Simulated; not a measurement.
# As2Rh2La2, PBE: a self-consistent calculation at fixed positions

Program: an electronic-structure code (development build), plane waves with its own PAW datasets. The cell is strained, with displaced atoms. It was generated, and needn't be a real material.

## Input

Lengths are in Å, energies in eV and positions fractional. Keys for the starting density, mixing and convergence are left out.

```yaml
crystal:
  lattice:
    - [0.141457, 4.387184, 0.043169]
    - [4.16131, 0.141457, -0.07818]
    - [2.290957, 2.187251, -7.466103]
  atoms:
    - { symbol: As, position: [0.038622, 0.980072, 0.008993] }
    - { symbol: As, position: [0.768265, 0.251863, 0.492898] }
    - { symbol: Rh, position: [0.162613, 0.153923, 0.665134] }
    - { symbol: Rh, position: [0.945714, 0.412524, 0.16001] }
    - { symbol: La, position: [0.579514, 0.589813, 0.849688] }
    - { symbol: La, position: [0.33151, 0.837639, 0.340181] }
kpoints:
  mp_grid: { grid: [4, 5, 3], shift: [0.0, 0.5, 0.0] }
magnetization:
  spin_polarized: false
scf:
  occupations: { method: fermi_dirac }
  lower_state_search: "off"
hamiltonian:
  pseudopotentials: { kind: paw }
  xc: pbe
basis:
  ecutwfc: 420
```

## Result

- Free energy: -35024.7564 eV per cell, -5837.4594 eV per atom (its zero depends on the PAW datasets)
- Energy extrapolated to zero smearing: -35024.6962 eV per cell
- Valence electrons: 86
- k-points at the start of the run: 31
- Spin: not polarised

Electrons near each atom are the smooth valence density's integral over a sphere (radii in Å: As 1.40, Rh 1.40, La 1.40). The spheres may overlap, only waves up to 11 Å⁻¹ are summed, and the values aren't ionic charges.

| Atom | Electrons |
|---|---|
| As 1 | 14.45 |
| As 2 | 14.27 |
| Rh 3 | 16.30 |
| Rh 4 | 16.51 |
| La 5 | 8.19 |
| La 6 | 8.21 |

Long-wave Fourier components of the smooth valence density, as its integral over the cell times exp(-iG·r), in electrons:

| h k l | d, Å | Re | Im |
|---|---|---|---|
| 0 0 1 | 7.443 | 0.85 | -1.44 |
| 1 0 0 | 4.226 | 24.1 | -0.36 |
| 1 0 1 | 4.176 | 18.8 | -9.18 |
| 0 1 1 | 4.040 | 2.20 | 22.6 |
| 0 1 0 | 3.960 | 5.94 | -19.5 |
| 0 0 2 | 3.722 | 7.31 | -12.4 |
| 1 0 -1 | 3.320 | 3.87 | 3.46 |
| 1 0 2 | 3.248 | 1.29 | -9.82 |
| 0 1 2 | 3.247 | -6.87 | -4.04 |
| 0 1 -1 | 3.126 | -5.06 | 4.46 |
| 1 1 1 | 3.119 | -0.15 | 1.34 |
| 1 -1 0 | 2.917 | -0.40 | -0.83 |
| 1 1 2 | 2.890 | 13.3 | 20.8 |
| 1 1 0 | 2.863 | 12.2 | -26.2 |

This state isn't known to be the ground state.
